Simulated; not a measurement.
# SnHgK2Se4, a composed functional: a self-consistent calculation at fixed positions

Program: an electronic-structure code (development build), plane waves with its own PAW datasets. The cell is disordered. It was generated, and needn't be a real material.

## Input

Lengths are in Å, energies in eV and positions fractional. Keys for the starting density, mixing and convergence are left out.

```yaml
crystal:
  lattice:
    - [5.645995, 0.351161, -1.489206]
    - [-0.076834, 7.122839, 0.72027]
    - [0.320222, -1.539682, 5.88894]
  atoms:
    - { symbol: Sn, position: [0.829225, 0.946302, 0.672608] }
    - { symbol: Hg, position: [0.718831, 0.915016, 0.112732] }
    - { symbol: K, position: [0.986591, 0.438249, 0.927928] }
    - { symbol: K, position: [0.584706, 0.529944, 0.351702] }
    - { symbol: Se, position: [0.130505, 0.795639, 0.374392] }
    - { symbol: Se, position: [0.9891, 0.207322, 0.415996] }
    - { symbol: Se, position: [0.360875, 0.713047, 0.791976] }
    - { symbol: Se, position: [0.430011, 0.095846, 0.392192] }
kpoints:
  mp_grid: { grid: [3, 3, 3], shift: [0.0, 0.0, 0.5] }
magnetization:
  spin_polarized: false
scf:
  occupations: { method: fermi_dirac }
  lower_state_search: "off"
hamiltonian:
  pseudopotentials: { kind: paw }
  xc: { exchange: rpw86, correlation: none }
total_charge: 1
basis:
  ecutwfc: 420
```

## Result

- Free energy: -44669.8587 eV per cell, -5583.7323 eV per atom (its zero depends on the PAW datasets)
- Energy extrapolated to zero smearing: -44669.7832 eV per cell
- Valence electrons: 115
- k-points at the start of the run: 14
- Spin: not polarised

Electrons near each atom are the smooth valence density's integral over a sphere (radii in Å: Sn 1.40, Hg 1.40, K 1.40, Se 1.40). The spheres may overlap, only waves up to 11 Å⁻¹ are summed, and the values aren't ionic charges.

| Atom | Electrons |
|---|---|
| Sn 1 | 12.03 |
| Hg 2 | 18.53 |
| K 3 | 7.80 |
| K 4 | 7.83 |
| Se 5 | 14.82 |
| Se 6 | 14.84 |
| Se 7 | 14.77 |
| Se 8 | 14.79 |

Long-wave Fourier components of the smooth valence density, as its integral over the cell times exp(-iG·r), in electrons:

| h k l | d, Å | Re | Im |
|---|---|---|---|
| 0 1 0 | 7.073 | 29.2 | 17.8 |
| 0 0 1 | 5.888 | -19.8 | -16.0 |
| 1 0 0 | 5.718 | 5.00 | 5.08 |
| 0 1 -1 | 4.910 | -0.42 | 25.3 |
| 1 0 -1 | 4.613 | -10.5 | 13.7 |
| 1 -1 0 | 4.467 | -5.75 | 22.6 |
| 1 1 0 | 4.427 | 5.13 | 4.51 |
| 0 1 1 | 4.219 | -20.5 | 1.16 |
| 1 1 -1 | 4.080 | -16.5 | -3.35 |
| 1 0 1 | 3.731 | -1.68 | 12.3 |
| 1 -1 -1 | 3.679 | 13.7 | 21.6 |
| 0 2 0 | 3.537 | -3.36 | 3.80 |
| 1 -1 1 | 3.450 | -18.7 | 13.6 |
| 0 2 -1 | 3.260 | 12.3 | 19.6 |

This state isn't known to be the ground state.
